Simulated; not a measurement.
# Fe2As2, PBE +U: a self-consistent calculation at fixed positions

Program: an electronic-structure code (development build), plane waves with its own PAW datasets. The cell is a known structure type with other elements put in, at an estimated volume. It was generated, and needn't be a real material.

## Input

Lengths are in Å, energies in eV and positions fractional. Keys for the starting density, mixing and convergence are left out.

```yaml
crystal:
  lattice:
    - [2.8173672, 2.8173672, 0.0]
    - [-2.8173672, 2.8173672, 0.0]
    - [0.0, 0.0, 5.6347344]
  atoms:
    - { symbol: Fe, position: [0.0, 0.0, 0.0], spin: 5.0 }
    - { symbol: Fe, position: [0.5, 0.5, 0.5], spin: 5.0 }
    - { symbol: As, position: [0.5, 0.0, 0.25] }
    - { symbol: As, position: [0.0, 0.5, 0.75] }
kpoints:
  mp_grid: { grid: [5, 5, 3], shift: [0.0, 0.0, 0.0] }
magnetization:
  spin_polarized: true
scf:
  occupations: { method: fermi_dirac, width: 0.0316 }
hamiltonian:
  pseudopotentials: { kind: paw }
  xc: pbe
  hubbard:
    projectors: all-electron-ortho-atomic
    sites: [{ species: Fe, l: d, u_eff: 5.4 }]
basis:
  ecutwfc: 420
```

## Result

- Free energy: -18666.9725 eV per cell, -4666.7431 eV per atom (its zero depends on the PAW datasets)
- Energy extrapolated to zero smearing: -18666.9706 eV per cell
- Valence electrons: 62
- k-points at the start of the run: 38 (the crystal's symmetry wasn't imposed)
- Spin: collinear
- Total spin moment of the cell: about 6.0 μB

Electrons near each atom are the smooth valence density's integral over a sphere (radii in Å: Fe 1.40, As 1.40). The spheres may overlap, only waves up to 11 Å⁻¹ are summed, and the values aren't ionic charges. The spin moments are the program's own, from other spheres that don't overlap.

| Atom | Electrons | Spin moment, μB |
|---|---|---|
| Fe 1 | 15.32 | 3.29 |
| Fe 2 | 15.32 | 3.29 |
| As 3 | 14.20 | -0.31 |
| As 4 | 14.20 | -0.31 |

Long-wave Fourier components of the smooth valence density, as the integral over the cell of the density times exp(-iG·r), in electrons:

| h k l | d, Å | Re | Im |
|---|---|---|---|
| 0 1 1 | 3.253 | 23.6 | -21.2 |
| 0 1 -1 | 3.253 | 23.6 | 21.2 |
| 1 0 1 | 3.253 | 23.6 | 21.2 |
| 1 0 -1 | 3.253 | 23.6 | -21.2 |
| 0 0 2 | 2.817 | 2.49 | 0.00 |
| 1 1 0 | 2.817 | 2.62 | 0.00 |
| 1 -1 0 | 2.817 | 2.62 | 0.00 |
| 1 1 1 | 2.520 | -0.14 | 0.00 |
| 1 1 -1 | 2.520 | -0.14 | 0.00 |
| 1 -1 1 | 2.520 | 0.14 | 0.00 |
| 1 -1 -1 | 2.520 | 0.14 | 0.00 |
| 0 2 0 | 1.992 | 31.1 | 0.00 |
| 1 1 2 | 1.992 | 30.9 | 0.00 |
| 1 1 -2 | 1.992 | 30.9 | 0.00 |

This state isn't known to be the ground state.
